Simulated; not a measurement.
# TaNb4Pd4P4, PBE: a self-consistent calculation at fixed positions

Program: an electronic-structure code (development build), plane waves with its own PAW datasets. The cell is a crystal's, with a point defect. It was generated, and needn't be a real material.

## Input

Lengths are in Å, energies in eV and positions fractional. Keys for the starting density, mixing and convergence are left out.

```yaml
crystal:
  lattice:
    - [0.103648, 0.046079, 3.579184]
    - [5.378731, -5.225484, 1.871152]
    - [5.145493, 5.095893, -1.577469]
  atoms:
    - { symbol: Ta, position: [0.033491, 0.010883, 0.004766] }
    - { symbol: Nb, position: [0.326385, 0.912285, 0.718154] }
    - { symbol: Nb, position: [0.307333, 0.299559, 0.935406] }
    - { symbol: Nb, position: [0.580295, 0.068186, 0.298623] }
    - { symbol: Nb, position: [0.680254, 0.6859, 0.097659] }
    - { symbol: Pd, position: [0.061178, 0.266566, 0.53771] }
    - { symbol: Pd, position: [0.416035, 0.506285, 0.294139] }
    - { symbol: Pd, position: [0.876875, 0.72146, 0.467152] }
    - { symbol: Pd, position: [0.610954, 0.516144, 0.724349] }
    - { symbol: P, position: [0.236597, 0.853652, 0.295117] }
    - { symbol: P, position: [0.059316, 0.71495, 0.81551] }
    - { symbol: P, position: [0.769803, 0.18885, 0.692096] }
    - { symbol: P, position: [0.888111, 0.282972, 0.163518] }
kpoints:
  mp_grid: { grid: [5, 3, 3], shift: [0.5, 0.5, 0.5] }
magnetization:
  spin_polarized: false
scf:
  occupations: { method: fermi_dirac }
  lower_state_search: "off"
hamiltonian:
  pseudopotentials: { kind: paw }
  xc: pbe
total_charge: -1
basis:
  ecutwfc: 420
```

## Result

- Free energy: -59041.8015 eV per cell, -4541.6770 eV per atom (its zero depends on the PAW datasets)
- Energy extrapolated to zero smearing: -59041.7038 eV per cell
- Valence electrons: 158
- k-points at the start of the run: 23
- Spin: not polarised

Electrons near each atom are the smooth valence density's integral over a sphere (radii in Å: Ta 1.40, Nb 1.40, Pd 1.40, P 1.39). The spheres may overlap, only waves up to 11 Å⁻¹ are summed, and the values aren't ionic charges.

| Atom | Electrons |
|---|---|
| Ta 1 | 11.84 |
| Nb 2 | 11.82 |
| Nb 3 | 11.64 |
| Nb 4 | 11.76 |
| Nb 5 | 11.52 |
| Pd 6 | 17.99 |
| Pd 7 | 17.60 |
| Pd 8 | 17.69 |
| Pd 9 | 17.62 |
| P 10 | 5.55 |
| P 11 | 5.37 |
| P 12 | 6.21 |
| P 13 | 5.32 |

Long-wave Fourier components of the smooth valence density, as its integral over the cell times exp(-iG·r), in electrons:

| h k l | d, Å | Re | Im |
|---|---|---|---|
| 0 1 0 | 7.476 | -11.8 | 1.70 |
| 0 0 1 | 7.285 | -12.7 | -1.05 |
| 0 1 1 | 5.254 | 14.0 | -2.81 |
| 0 1 -1 | 5.181 | 3.35 | -1.56 |
| 0 2 0 | 3.738 | -1.46 | -6.22 |
| 0 0 2 | 3.642 | -4.61 | 0.58 |
| 1 1 0 | 3.444 | 1.50 | -12.2 |
| 1 0 0 | 3.407 | -4.51 | 1.48 |
| 1 1 -1 | 3.351 | -12.0 | -2.80 |
| 0 2 1 | 3.345 | 0.13 | -0.99 |
| 1 0 -1 | 3.326 | -12.8 | -11.6 |
| 0 2 -1 | 3.307 | 24.0 | 3.93 |
| 0 1 2 | 3.293 | 10.0 | -6.65 |
| 0 1 -2 | 3.256 | 12.4 | -5.36 |

This state isn't known to be the ground state.
